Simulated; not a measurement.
# Sm2Ru5Ga9, r2SCAN: a self-consistent calculation at fixed positions

Program: an electronic-structure code (development build), plane waves with its own PAW datasets. The cell is strained, with displaced atoms. It was generated, and needn't be a real material.

## Input

Lengths are in Å, energies in eV and positions fractional. Keys for the starting density, mixing and convergence are left out.

```yaml
crystal:
  lattice:
    - [-0.003091, 6.023267, -0.017653]
    - [6.017255, -0.003091, 0.00284]
    - [3.003967, 3.02945, -6.592428]
  atoms:
    - { symbol: Sm, position: [0.527084, 0.028187, 0.975514] }
    - { symbol: Sm, position: [0.007095, 0.520782, 0.992425] }
    - { symbol: Ru, position: [0.137237, 0.159309, 0.664003] }
    - { symbol: Ru, position: [0.848363, 0.820795, 0.363547] }
    - { symbol: Ru, position: [0.731597, 0.244347, 0.49474] }
    - { symbol: Ru, position: [0.253768, 0.782875, 0.515276] }
    - { symbol: Ru, position: [0.530945, 0.521081, 0.957264] }
    - { symbol: Ga, position: [0.431231, 0.424228, 0.684544] }
    - { symbol: Ga, position: [0.482758, 0.883573, 0.705344] }
    - { symbol: Ga, position: [0.869841, 0.826375, 0.721248] }
    - { symbol: Ga, position: [0.903427, 0.442735, 0.703112] }
    - { symbol: Ga, position: [0.521023, 0.178657, 0.301619] }
    - { symbol: Ga, position: [0.585593, 0.545999, 0.348721] }
    - { symbol: Ga, position: [0.20241, 0.553215, 0.269622] }
    - { symbol: Ga, position: [0.126902, 0.107828, 0.290252] }
    - { symbol: Ga, position: [0.997065, 0.995014, 0.014775] }
kpoints:
  mp_grid: { grid: [4, 4, 3], shift: [0.5, 0.0, 0.0] }
magnetization:
  spin_polarized: false
scf:
  occupations: { method: fermi_dirac }
  lower_state_search: standard
hamiltonian:
  pseudopotentials: { kind: paw }
  xc: r2scan
basis:
  ecutwfc: 500
```

## Result

- Free energy: -80074.5243 eV per cell, -5004.6578 eV per atom (its zero depends on the PAW datasets)
- Energy extrapolated to zero smearing: -80074.3040 eV per cell
- Valence electrons: 229
- k-points at the start of the run: 24
- Spin: not polarised

Electrons near each atom are the smooth valence density's integral over a sphere (radii in Å: Sm 1.40, Ru 1.40, Ga 1.40). The spheres may overlap, only waves up to 11 Å⁻¹ are summed, and the values aren't ionic charges.

| Atom | Electrons |
|---|---|
| Sm 1 | 13.91 |
| Sm 2 | 13.93 |
| Ru 3 | 15.49 |
| Ru 4 | 15.46 |
| Ru 5 | 15.71 |
| Ru 6 | 15.54 |
| Ru 7 | 15.48 |
| Ga 8 | 12.70 |
| Ga 9 | 12.82 |
| Ga 10 | 13.07 |
| Ga 11 | 12.78 |
| Ga 12 | 12.56 |
| Ga 13 | 13.06 |
| Ga 14 | 12.25 |
| Ga 15 | 12.83 |
| Ga 16 | 12.52 |

Long-wave Fourier components of the smooth valence density, as its integral over the cell times exp(-iG·r), in electrons:

| h k l | d, Å | Re | Im |
|---|---|---|---|
| 0 0 1 | 6.585 | -21.0 | 9.02 |
| 1 0 1 | 5.490 | -2.43 | 0.40 |
| 0 1 0 | 5.475 | -0.67 | 0.19 |
| 0 1 1 | 5.471 | -6.85 | 0.70 |
| 1 0 0 | 5.465 | -1.27 | 2.28 |
| 1 -1 0 | 4.259 | 10.7 | -9.63 |
| 1 1 1 | 4.255 | 0.86 | -7.23 |
| 1 -1 1 | 3.584 | -2.10 | 0.45 |
| 1 1 2 | 3.579 | 17.5 | 2.34 |
| 1 -1 -1 | 3.568 | 9.31 | 9.18 |
| 1 1 0 | 3.568 | 9.97 | 4.16 |
| 1 0 2 | 3.558 | -20.8 | -3.59 |
| 0 1 -1 | 3.548 | -0.83 | 2.62 |
| 0 1 2 | 3.545 | -5.45 | -0.90 |

This state isn't known to be the ground state.
